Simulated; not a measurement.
# CrC4N4, ωPBEh: a self-consistent calculation at fixed positions

Program: an electronic-structure code (development build), plane waves with its own PAW datasets. The system is an isolated atom, molecule or cluster in a periodic box.

## Input

Lengths are in Å, energies in eV and positions fractional. Keys for the starting density, mixing and convergence are left out.

```yaml
crystal:
  lattice:
    - [14.695825, 0.0, 0.0]
    - [0.0, 14.695825, 0.0]
    - [0.0, 0.0, 14.695825]
  atoms:
    - { symbol: Cr, position: [0.5, 0.5, 0.5] }
    - { symbol: C, position: [0.585215213, 0.585215213, 0.585215213] }
    - { symbol: "N", position: [0.630787768, 0.630787768, 0.630787768] }
    - { symbol: C, position: [0.585215213, 0.414784787, 0.414784787] }
    - { symbol: "N", position: [0.630787768, 0.369212232, 0.369212232] }
    - { symbol: C, position: [0.414784787, 0.585215213, 0.414784787] }
    - { symbol: "N", position: [0.369212232, 0.630787768, 0.369212232] }
    - { symbol: C, position: [0.414784787, 0.414784787, 0.585215213] }
    - { symbol: "N", position: [0.369212232, 0.369212232, 0.630787768] }
kpoints:
  mp_grid: { grid: [1, 1, 1], shift: [0, 0, 0] }
magnetization:
  spin_polarized: false
scf:
  occupations: { method: gaussian, width: 0.015 }
hamiltonian:
  pseudopotentials: { kind: paw }
  xc: wpbeh
basis:
  ecutwfc: 420
```

## Result

- Free energy: -5905.9735 eV per cell, -656.2193 eV per atom (its zero depends on the PAW datasets)
- Valence electrons: 50
- k-points at the start of the run: 1
- Spin: not polarised

Electrons near each atom are the smooth valence density's integral over a sphere (radii in Å: Cr 1.40, C 1.06, N 1.02). The spheres may overlap, only waves up to 11 Å⁻¹ are summed, and the values aren't ionic charges.

| Atom | Electrons |
|---|---|
| Cr 1 | 12.90 |
| C 2 | 4.55 |
| N 3 | 5.18 |
| C 4 | 4.55 |
| N 5 | 5.18 |
| C 6 | 4.55 |
| N 7 | 5.18 |
| C 8 | 4.55 |
| N 9 | 5.18 |

Long-wave Fourier components of the smooth valence density, as its integral over the cell times exp(-iG·r), in electrons:

| h k l | d, Å | Re | Im |
|---|---|---|---|
| 0 0 1 | 14.696 | -40.2 | 0.00 |
| 0 1 0 | 14.696 | -40.2 | 0.00 |
| 1 0 0 | 14.696 | -40.2 | 0.00 |
| 0 1 1 | 10.392 | 33.3 | 0.00 |
| 0 1 -1 | 10.392 | 33.3 | 0.00 |
| 1 0 1 | 10.392 | 33.3 | 0.00 |
| 1 0 -1 | 10.392 | 33.3 | 0.00 |
| 1 1 0 | 10.392 | 33.3 | 0.00 |
| 1 -1 0 | 10.392 | 33.3 | 0.00 |
| 1 1 1 | 8.485 | -28.1 | -9.69 |
| 1 1 -1 | 8.485 | -28.1 | 9.69 |
| 1 -1 1 | 8.485 | -28.1 | 9.69 |
| 1 -1 -1 | 8.485 | -28.1 | -9.69 |
| 0 0 2 | 7.348 | 17.8 | 0.00 |

This state isn't known to be the ground state.
